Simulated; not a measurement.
# C4Cu2Rb2, a composed functional: a self-consistent calculation at fixed positions

Program: an electronic-structure code (development build), plane waves with its own PAW datasets. The cell is a known structure type with other elements put in, at an estimated volume. It was generated, and needn't be a real material.

## Input

Lengths are in Å, energies in eV and positions fractional. Keys for the starting density, mixing and convergence are left out.

```yaml
crystal:
  lattice:
    - [2.58438327, 2.61228312, 0.0]
    - [2.58438327, -2.61228312, 0.0]
    - [0.0, 0.0, -9.47159511]
  atoms:
    - { symbol: C, position: [0.25, 0.25, 0.0] }
    - { symbol: C, position: [0.75, 0.75, 0.0] }
    - { symbol: Cu, position: [0.25, 0.25, 0.5] }
    - { symbol: Cu, position: [0.75, 0.75, 0.5] }
    - { symbol: Rb, position: [0.25, 0.75, 0.76584] }
    - { symbol: Rb, position: [0.75, 0.25, 0.23416] }
    - { symbol: C, position: [0.25, 0.75, 0.3414] }
    - { symbol: C, position: [0.75, 0.25, 0.6586] }
kpoints:
  mp_grid: { grid: [5, 5, 2], shift: [0.0, 0.0, 0.0] }
magnetization:
  spin_polarized: false
scf:
  occupations: { method: fermi_dirac }
  lower_state_search: "off"
hamiltonian:
  pseudopotentials: { kind: paw }
  xc: { exchange: pbe, correlation: pbe }
basis:
  ecutwfc: 420
```

## Result

- Free energy: -20768.2287 eV per cell, -2596.0286 eV per atom (its zero depends on the PAW datasets)
- Energy extrapolated to zero smearing: -20768.1080 eV per cell
- Valence electrons: 72
- k-points at the start of the run: 18
- Spin: not polarised

Electrons near each atom are the smooth valence density's integral over a sphere (radii in Å: C 1.06, Cu 1.40, Rb 1.40). The spheres may overlap, only waves up to 11 Å⁻¹ are summed, and the values aren't ionic charges.

| Atom | Electrons |
|---|---|
| C 1 | 2.99 |
| C 2 | 2.99 |
| Cu 3 | 18.54 |
| Cu 4 | 18.54 |
| Rb 5 | 7.65 |
| Rb 6 | 7.65 |
| C 7 | 3.28 |
| C 8 | 3.28 |

Long-wave Fourier components of the smooth valence density, as its integral over the cell times exp(-iG·r), in electrons:

| h k l | d, Å | Re | Im |
|---|---|---|---|
| 0 0 1 | 9.472 | -31.7 | 0.00 |
| 0 0 2 | 4.736 | 24.9 | 0.00 |
| 0 1 1 | 3.426 | -5.31 | 0.00 |
| 0 1 -1 | 3.426 | 5.31 | 0.00 |
| 1 0 1 | 3.426 | 5.31 | 0.00 |
| 1 0 -1 | 3.426 | -5.31 | 0.00 |
| 0 0 3 | 3.157 | -22.8 | 0.00 |
| 0 1 2 | 2.903 | -5.49 | 0.00 |
| 0 1 -2 | 2.903 | 5.49 | 0.00 |
| 1 0 2 | 2.903 | 5.49 | 0.00 |
| 1 0 -2 | 2.903 | -5.49 | 0.00 |
| 1 -1 0 | 2.612 | 20.0 | 0.00 |
| 1 1 0 | 2.584 | -20.0 | 0.00 |
| 1 -1 1 | 2.518 | -22.0 | 0.00 |

This state isn't known to be the ground state.
